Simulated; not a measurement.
# Co8Ti4Sn4, LDA: a self-consistent calculation at fixed positions

Program: an electronic-structure code (development build), plane waves with its own PAW datasets. The cell is a slab in vacuum. It was generated, and needn't be a real material.

## Input

Lengths are in Å, energies in eV and positions fractional. Keys for the starting density, mixing and convergence are left out.

```yaml
crystal:
  lattice:
    - [4.234907, 0.0, 0.0]
    - [2.11269, 3.679261, 0.0]
    - [0.0, 0.0, 25.156217]
  atoms:
    - { symbol: Co, position: [0.435211, 0.464199, 0.087441] }
    - { symbol: Co, position: [0.782521, 0.799367, 0.222064] }
    - { symbol: Co, position: [0.099755, 0.152027, 0.358349] }
    - { symbol: Co, position: [0.423214, 0.486405, 0.49618] }
    - { symbol: Co, position: [0.803626, 0.795549, 0.015762] }
    - { symbol: Co, position: [0.120024, 0.127877, 0.156055] }
    - { symbol: Co, position: [0.434306, 0.464309, 0.292322] }
    - { symbol: Co, position: [0.755214, 0.81973, 0.426261] }
    - { symbol: Ti, position: [0.77483, 0.81123, 0.117906] }
    - { symbol: Ti, position: [0.108518, 0.135457, 0.256221] }
    - { symbol: Ti, position: [0.421109, 0.47612, 0.393461] }
    - { symbol: Ti, position: [0.747797, 0.820421, 0.530667] }
    - { symbol: Sn, position: [0.132056, 0.119712, 0.05066] }
    - { symbol: Sn, position: [0.446168, 0.462955, 0.187176] }
    - { symbol: Sn, position: [0.756097, 0.816044, 0.323905] }
    - { symbol: Sn, position: [0.093823, 0.150991, 0.462269] }
kpoints:
  mp_grid: { grid: [5, 5, 1], shift: [0.5, 0.0, 0.0] }
magnetization:
  spin_polarized: false
scf:
  occupations: { method: methfessel_paxton, width: 0.0566 }
  lower_state_search: "off"
hamiltonian:
  pseudopotentials: { kind: paw }
  xc: lda
basis:
  ecutwfc: 420
```

## Result

- Free energy: -73822.6100 eV per cell, -4613.9131 eV per atom (its zero depends on the PAW datasets)
- Energy extrapolated to zero smearing: -73822.6100 eV per cell
- Valence electrons: 240
- k-points at the start of the run: 13
- Spin: not polarised

Electrons near each atom are the smooth valence density's integral over a sphere (radii in Å: Co 1.39, Ti 1.40, Sn 1.40). The spheres may overlap, only waves up to 11 Å⁻¹ are summed, and the values aren't ionic charges.

| Atom | Electrons |
|---|---|
| Co 1 | 16.92 |
| Co 2 | 17.01 |
| Co 3 | 17.01 |
| Co 4 | 16.88 |
| Co 5 | 16.43 |
| Co 6 | 17.02 |
| Co 7 | 17.02 |
| Co 8 | 16.98 |
| Ti 9 | 11.21 |
| Ti 10 | 11.25 |
| Ti 11 | 11.24 |
| Ti 12 | 10.75 |
| Sn 13 | 12.62 |
| Sn 14 | 12.82 |
| Sn 15 | 12.82 |
| Sn 16 | 12.72 |

Long-wave Fourier components of the smooth valence density, as its integral over the cell times exp(-iG·r), in electrons:

| h k l | d, Å | Re | Im |
|---|---|---|---|
| 0 0 1 | 25.156 | -17.4 | -136 |
| 0 0 2 | 12.578 | 18.9 | -4.69 |
| 0 0 3 | 8.385 | -14.5 | -37.1 |
| 0 0 4 | 6.289 | 16.1 | -8.48 |
| 0 0 5 | 5.031 | -10.4 | -13.7 |
| 0 0 6 | 4.193 | 15.4 | -10.6 |
| 0 1 0 | 3.679 | 1.74 | 10.2 |
| 1 0 0 | 3.672 | -2.55 | 6.51 |
| 1 1 0 | 3.668 | -9.49 | 12.0 |
| 0 1 1 | 3.640 | 3.56 | 0.20 |
| 0 1 -1 | 3.640 | 9.66 | 2.65 |
| 1 0 1 | 3.634 | 6.09 | 0.23 |
| 1 0 -1 | 3.634 | 12.6 | 0.48 |
| 1 1 1 | 3.630 | -3.02 | -0.65 |

This state isn't known to be the ground state.
